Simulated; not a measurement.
# AsH3, r2SCAN0: a self-consistent calculation at fixed positions

Program: an electronic-structure code (development build), plane waves with its own PAW datasets. The system is an isolated atom, molecule or cluster in a periodic box.

## Input

Lengths are in Å, energies in eV and positions fractional. Keys for the starting density, mixing and convergence are left out.

```yaml
crystal:
  lattice:
    - [13.092924, 0.0, 0.0]
    - [0.0, 12.092996, 0.0]
    - [0.0, 0.0, 12.981169]
  atoms:
    - { symbol: As, position: [0.51471804, 0.547763861, 0.473949648] }
    - { symbol: H, position: [0.536224927, 0.509265274, 0.578705928] }
    - { symbol: H, position: [0.417698122, 0.489503717, 0.456011944] }
    - { symbol: H, position: [0.582301878, 0.452236139, 0.421294072] }
kpoints:
  mp_grid: { grid: [1, 1, 1], shift: [0, 0, 0] }
magnetization:
  spin_polarized: false
scf:
  occupations: { method: fermi_dirac }
hamiltonian:
  pseudopotentials: { kind: paw }
  xc: r2scan0
basis:
  ecutwfc: 500
```

## Result

- Free energy: -4911.0282 eV per cell, -1227.7571 eV per atom (its zero depends on the PAW datasets)
- Valence electrons: 18
- k-points at the start of the run: 1
- Spin: not polarised

Electrons near each atom are the smooth valence density's integral over a sphere (radii in Å: As 1.40, H 0.66). The spheres may overlap, only waves up to 11 Å⁻¹ are summed, and the values aren't ionic charges.

| Atom | Electrons |
|---|---|
| As 1 | 14.49 |
| H 2 | 0.74 |
| H 3 | 0.73 |
| H 4 | 0.64 |

Long-wave Fourier components of the smooth valence density, as its integral over the cell times exp(-iG·r), in electrons:

| h k l | d, Å | Re | Im |
|---|---|---|---|
| 1 0 0 | 13.093 | -17.2 | 1.59 |
| 0 0 1 | 12.981 | -17.1 | -2.67 |
| 0 1 0 | 12.093 | -16.7 | 4.03 |
| 1 0 1 | 9.218 | 16.6 | 1.05 |
| 1 0 -1 | 9.218 | 16.1 | -3.98 |
| 1 1 0 | 8.883 | 15.7 | -5.41 |
| 1 -1 0 | 8.883 | 16.3 | 2.50 |
| 0 1 1 | 8.848 | 16.4 | -1.44 |
| 0 1 -1 | 8.848 | 15.3 | -6.35 |
| 1 1 1 | 7.331 | -15.7 | 2.87 |
| 1 1 -1 | 7.331 | -14.2 | 7.47 |
| 1 -1 1 | 7.331 | -15.2 | -4.80 |
| 1 -1 -1 | 7.331 | -15.9 | -0.17 |
| 2 0 0 | 6.546 | 15.2 | -2.93 |

This state isn't known to be the ground state.
